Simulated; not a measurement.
# H4Zn8Li4, r2SCAN: a self-consistent calculation at fixed positions

Program: an electronic-structure code (development build), plane waves with its own PAW datasets. The cell is a known structure type with other elements put in, then strained and with its atoms displaced. It was generated, and needn't be a real material.

## Input

Lengths are in Å, energies in eV and positions fractional. Keys for the starting density, mixing and convergence are left out.

```yaml
crystal:
  lattice:
    - [7.071301, 0.09458, -0.172182]
    - [0.046252, 3.378362, -0.097894]
    - [-0.228246, -0.26536, 9.70587]
  atoms:
    - { symbol: H, position: [0.132258, 0.225302, 0.367892] }
    - { symbol: H, position: [0.348807, 0.718937, 0.861583] }
    - { symbol: H, position: [0.591624, 0.267814, 0.146726] }
    - { symbol: H, position: [0.862613, 0.650576, 0.622063] }
    - { symbol: Zn, position: [0.16584, 0.217025, 0.684245] }
    - { symbol: Zn, position: [0.330464, 0.790794, 0.180093] }
    - { symbol: Zn, position: [0.647297, 0.286576, 0.840974] }
    - { symbol: Zn, position: [0.850707, 0.799849, 0.327131] }
    - { symbol: Zn, position: [0.215458, 0.28117, 0.099137] }
    - { symbol: Zn, position: [0.281771, 0.76649, 0.545876] }
    - { symbol: Zn, position: [0.729468, 0.18051, 0.453892] }
    - { symbol: Zn, position: [0.797181, 0.764808, 0.940096] }
    - { symbol: Li, position: [0.457262, 0.234387, 0.593828] }
    - { symbol: Li, position: [0.003033, 0.742457, 0.11035] }
    - { symbol: Li, position: [0.038128, 0.245089, 0.898967] }
    - { symbol: Li, position: [0.473074, 0.71666, 0.372314] }
kpoints:
  mp_grid: { grid: [3, 5, 2], shift: [0.5, 0.5, 0.0] }
magnetization:
  spin_polarized: false
scf:
  occupations: { method: gaussian, width: 0.2648 }
  lower_state_search: "off"
hamiltonian:
  pseudopotentials: { kind: paw }
  xc: r2scan
basis:
  ecutwfc: 500
```

## Result

- Free energy: -27473.8335 eV per cell, -1717.1146 eV per atom (its zero depends on the PAW datasets)
- Energy extrapolated to zero smearing: -27473.7744 eV per cell
- Valence electrons: 112
- k-points at the start of the run: 16
- Spin: not polarised

Electrons near each atom are the smooth valence density's integral over a sphere (radii in Å: H 0.66, Zn 1.40, Li 1.40). The spheres may overlap, only waves up to 11 Å⁻¹ are summed, and the values aren't ionic charges.

| Atom | Electrons |
|---|---|
| H 1 | 0.50 |
| H 2 | 0.50 |
| H 3 | 0.50 |
| H 4 | 0.51 |
| Zn 5 | 11.29 |
| Zn 6 | 11.85 |
| Zn 7 | 11.33 |
| Zn 8 | 11.48 |
| Zn 9 | 11.94 |
| Zn 10 | 11.51 |
| Zn 11 | 11.55 |
| Zn 12 | 11.54 |
| Li 13 | 3.39 |
| Li 14 | 3.39 |
| Li 15 | 3.03 |
| Li 16 | 3.15 |

Long-wave Fourier components of the smooth valence density, as its integral over the cell times exp(-iG·r), in electrons:

| h k l | d, Å | Re | Im |
|---|---|---|---|
| 0 0 1 | 9.686 | -0.87 | -3.54 |
| 1 0 0 | 7.064 | 2.09 | -3.65 |
| 1 0 -1 | 5.838 | 6.47 | 2.73 |
| 1 0 1 | 5.584 | 0.34 | -0.02 |
| 0 0 2 | 4.843 | 6.05 | -0.27 |
| 1 0 -2 | 4.084 | 48.8 | 7.35 |
| 1 0 2 | 3.910 | -49.2 | 6.42 |
| 2 0 0 | 3.532 | -40.5 | 3.00 |
| 0 1 0 | 3.374 | 7.87 | 0.52 |
| 2 0 -1 | 3.369 | -18.4 | -5.58 |
| 2 0 1 | 3.269 | 23.5 | -2.32 |
| 0 1 -1 | 3.242 | -26.7 | 3.16 |
| 0 0 3 | 3.229 | -10.3 | 2.11 |
| 0 1 1 | 3.132 | 12.4 | -4.56 |

This state isn't known to be the ground state.
